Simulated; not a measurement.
# Ba2Ti2O6, r2SCAN: a self-consistent calculation at fixed positions

Program: an electronic-structure code (development build), plane waves with its own PAW datasets. The cell matches entry 9015616 of the Crystallography Open Database, at 1.020 times its volume per atom.

## Input

Lengths are in Å, energies in eV and positions fractional. Keys for the starting density, mixing and convergence are left out.

```yaml
crystal:
  lattice:
    - [4.0415464, 4.03048227, 0.0]
    - [4.01945842, -4.03048227, 0.0]
    - [0.01104399, 0.01101379, 4.03047221]
  atoms:
    - { symbol: Ba, position: [0.0, 0.0, 0.0] }
    - { symbol: Ba, position: [0.5, 0.5, 0.0] }
    - { symbol: Ti, position: [0.4847, 0.0, 0.4847] }
    - { symbol: Ti, position: [0.9847, 0.5, 0.4847] }
    - { symbol: O, position: [0.0088, 0.5, 0.0183] }
    - { symbol: O, position: [0.5088, 0.0, 0.0183] }
    - { symbol: O, position: [0.26355, 0.75475, 0.5088] }
    - { symbol: O, position: [0.76355, 0.25475, 0.5088] }
    - { symbol: O, position: [0.26355, 0.24525, 0.5088] }
    - { symbol: O, position: [0.76355, 0.74525, 0.5088] }
kpoints:
  mp_grid: { grid: [3, 3, 5], shift: [0.0, 0.0, 0.0] }
magnetization:
  spin_polarized: false
scf:
  occupations: { method: fermi_dirac }
hamiltonian:
  pseudopotentials: { kind: paw }
  xc: r2scan
basis:
  ecutwfc: 500
```

## Result

- Free energy: -20367.6638 eV per cell, -2036.7664 eV per atom (its zero depends on the PAW datasets)
- Energy extrapolated to zero smearing: -20367.6638 eV per cell
- Valence electrons: 80
- k-points at the start of the run: 16
- Spin: not polarised

Electrons near each atom are the smooth valence density's integral over a sphere (radii in Å: Ba 1.40, Ti 1.40, O 0.95). The spheres may overlap, only waves up to 11 Å⁻¹ are summed, and the values aren't ionic charges.

| Atom | Electrons |
|---|---|
| Ba 1 | 7.43 |
| Ba 2 | 7.43 |
| Ti 3 | 11.79 |
| Ti 4 | 11.79 |
| O 5 | 5.74 |
| O 6 | 5.74 |
| O 7 | 5.74 |
| O 8 | 5.74 |
| O 9 | 5.74 |
| O 10 | 5.74 |

Long-wave Fourier components of the smooth valence density, as its integral over the cell times exp(-iG·r), in electrons:

| h k l | d, Å | Re | Im |
|---|---|---|---|
| 0 0 1 | 4.030 | -17.0 | -1.75 |
| 1 1 0 | 4.030 | -17.0 | -1.75 |
| 1 -1 0 | 4.030 | -17.0 | -1.75 |
| 1 1 1 | 2.854 | 11.1 | 4.74 |
| 1 -1 1 | 2.854 | 11.1 | 4.74 |
| 2 0 0 | 2.854 | 11.1 | 4.74 |
| 1 1 -1 | 2.846 | 11.1 | 0.00 |
| 1 -1 -1 | 2.846 | 11.1 | 0.00 |
| 0 2 0 | 2.846 | 11.1 | 0.00 |
| 2 0 1 | 2.333 | 14.3 | -8.34 |
| 2 0 -1 | 2.325 | 14.3 | -2.79 |
| 0 2 1 | 2.325 | 14.3 | -2.79 |
| 0 2 -1 | 2.325 | 14.3 | 2.79 |
| 0 0 2 | 2.015 | 29.6 | -0.99 |

This state isn't known to be the ground state.
